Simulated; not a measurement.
# Cu2Sb2Si2, a composed functional: a self-consistent calculation at fixed positions

Program: an electronic-structure code (development build), plane waves with its own PAW datasets. The cell is a known structure type with other elements put in, at an estimated volume. It was generated, and needn't be a real material.

## Input

Lengths are in Å, energies in eV and positions fractional. Keys for the starting density, mixing and convergence are left out.

```yaml
crystal:
  lattice:
    - [4.16462767, 0.0, 0.0]
    - [-2.08231433, 3.60667595, 0.0]
    - [0.0, 0.0, 7.47965989]
  atoms:
    - { symbol: Cu, position: [0.3333, 0.6667, 0.25] }
    - { symbol: Cu, position: [0.6666, 0.3333, 0.75] }
    - { symbol: Sb, position: [0.0, 0.0, 0.0] }
    - { symbol: Sb, position: [0.0, 0.0, 0.5] }
    - { symbol: Si, position: [0.3333, 0.6667, 0.75] }
    - { symbol: Si, position: [0.6666, 0.3333, 0.25] }
kpoints:
  mp_grid: { grid: [5, 5, 3], shift: [0.0, 0.0, 0.5] }
magnetization:
  spin_polarized: false
scf:
  occupations: { method: methfessel_paxton, width: 0.0665 }
  lower_state_search: "off"
hamiltonian:
  pseudopotentials: { kind: paw }
  xc: { exchange: slater, correlation: vwn5 }
basis:
  ecutwfc: 420
```

## Result

- Free energy: -27000.5689 eV per cell, -4500.0948 eV per atom (its zero depends on the PAW datasets)
- Energy extrapolated to zero smearing: -27000.5682 eV per cell
- Valence electrons: 76
- k-points at the start of the run: 18
- Spin: not polarised

Electrons near each atom are the smooth valence density's integral over a sphere (radii in Å: Cu 1.40, Sb 1.40, Si 1.40). The spheres may overlap, only waves up to 11 Å⁻¹ are summed, and the values aren't ionic charges.

| Atom | Electrons |
|---|---|
| Cu 1 | 18.68 |
| Cu 2 | 18.68 |
| Sb 3 | 13.05 |
| Sb 4 | 13.05 |
| Si 5 | 3.24 |
| Si 6 | 3.24 |

Long-wave Fourier components of the smooth valence density, as its integral over the cell times exp(-iG·r), in electrons:

| h k l | d, Å | Re | Im |
|---|---|---|---|
| 0 0 2 | 3.740 | -14.5 | 0.00 |
| 0 1 0 | 3.607 | 2.97 | 0.00 |
| 1 0 0 | 3.607 | 2.96 | -0.01 |
| 1 -1 0 | 3.607 | 2.96 | -0.01 |
| 0 1 1 | 3.249 | 23.9 | 0.00 |
| 0 1 -1 | 3.249 | -23.9 | 0.00 |
| 1 0 1 | 3.249 | -23.9 | -0.01 |
| 1 0 -1 | 3.249 | 23.9 | 0.01 |
| 1 -1 1 | 3.249 | 23.9 | 0.01 |
| 1 -1 -1 | 3.249 | -23.9 | -0.01 |
| 0 1 2 | 2.596 | 29.7 | 0.00 |
| 0 1 -2 | 2.596 | 29.7 | 0.00 |
| 1 0 2 | 2.596 | 29.7 | 0.00 |
| 1 0 -2 | 2.596 | 29.7 | 0.00 |

This state isn't known to be the ground state.
